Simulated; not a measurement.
# Ba2H2I2, PBE: a self-consistent calculation at fixed positions

Program: an electronic-structure code (development build), plane waves with its own PAW datasets. The cell is strained, with displaced atoms. It was generated, and needn't be a real material.

## Input

Lengths are in Å, energies in eV and positions fractional. Keys for the starting density, mixing and convergence are left out.

```yaml
crystal:
  lattice:
    - [4.821012, -0.018321, -0.014362]
    - [-0.018321, 4.733673, 0.070249]
    - [-0.023402, 0.114467, 8.03253]
  atoms:
    - { symbol: Ba, position: [0.015275, 0.501011, 0.192616] }
    - { symbol: Ba, position: [0.497833, 0.9918, 0.806083] }
    - { symbol: H, position: [0.996021, 0.991696, 0.993547] }
    - { symbol: H, position: [0.508448, 0.514683, 0.003253] }
    - { symbol: I, position: [0.999625, 0.517132, 0.680104] }
    - { symbol: I, position: [0.489144, 0.00895, 0.316232] }
kpoints:
  mp_grid: { grid: [4, 4, 3], shift: [0.5, 0.5, 0.5] }
magnetization:
  spin_polarized: false
scf:
  occupations: { method: fermi_dirac }
  lower_state_search: "off"
hamiltonian:
  pseudopotentials: { kind: paw }
  xc: pbe
basis:
  ecutwfc: 420
```

## Result

- Free energy: -26963.7866 eV per cell, -4493.9644 eV per atom (its zero depends on the PAW datasets)
- Energy extrapolated to zero smearing: -26963.7866 eV per cell
- Valence electrons: 56
- k-points at the start of the run: 24
- Spin: not polarised

Electrons near each atom are the smooth valence density's integral over a sphere (radii in Å: Ba 1.40, H 0.66, I 1.40). The spheres may overlap, only waves up to 11 Å⁻¹ are summed, and the values aren't ionic charges.

| Atom | Electrons |
|---|---|
| Ba 1 | 7.33 |
| Ba 2 | 7.32 |
| H 3 | 0.61 |
| H 4 | 0.61 |
| I 5 | 15.15 |
| I 6 | 15.15 |

Long-wave Fourier components of the smooth valence density, as its integral over the cell times exp(-iG·r), in electrons:

| h k l | d, Å | Re | Im |
|---|---|---|---|
| 0 0 1 | 8.030 | -5.11 | -0.10 |
| 1 0 0 | 4.821 | 0.01 | -1.51 |
| 0 1 0 | 4.732 | 0.05 | 1.20 |
| 1 0 -1 | 4.144 | 0.99 | -13.0 |
| 0 1 1 | 4.130 | -1.92 | -13.0 |
| 1 0 1 | 4.123 | -1.48 | 13.4 |
| 0 1 -1 | 4.026 | 2.29 | 12.9 |
| 0 0 2 | 4.015 | -22.3 | -0.40 |
| 1 -1 0 | 3.390 | -28.7 | -2.08 |
| 1 1 0 | 3.364 | -28.6 | 1.13 |
| 1 -1 -1 | 3.151 | 7.79 | 1.13 |
| 1 1 1 | 3.122 | 7.26 | -0.28 |
| 0 1 2 | 3.106 | 0.77 | 20.2 |
| 1 -1 1 | 3.095 | 7.77 | 1.26 |

This state isn't known to be the ground state.
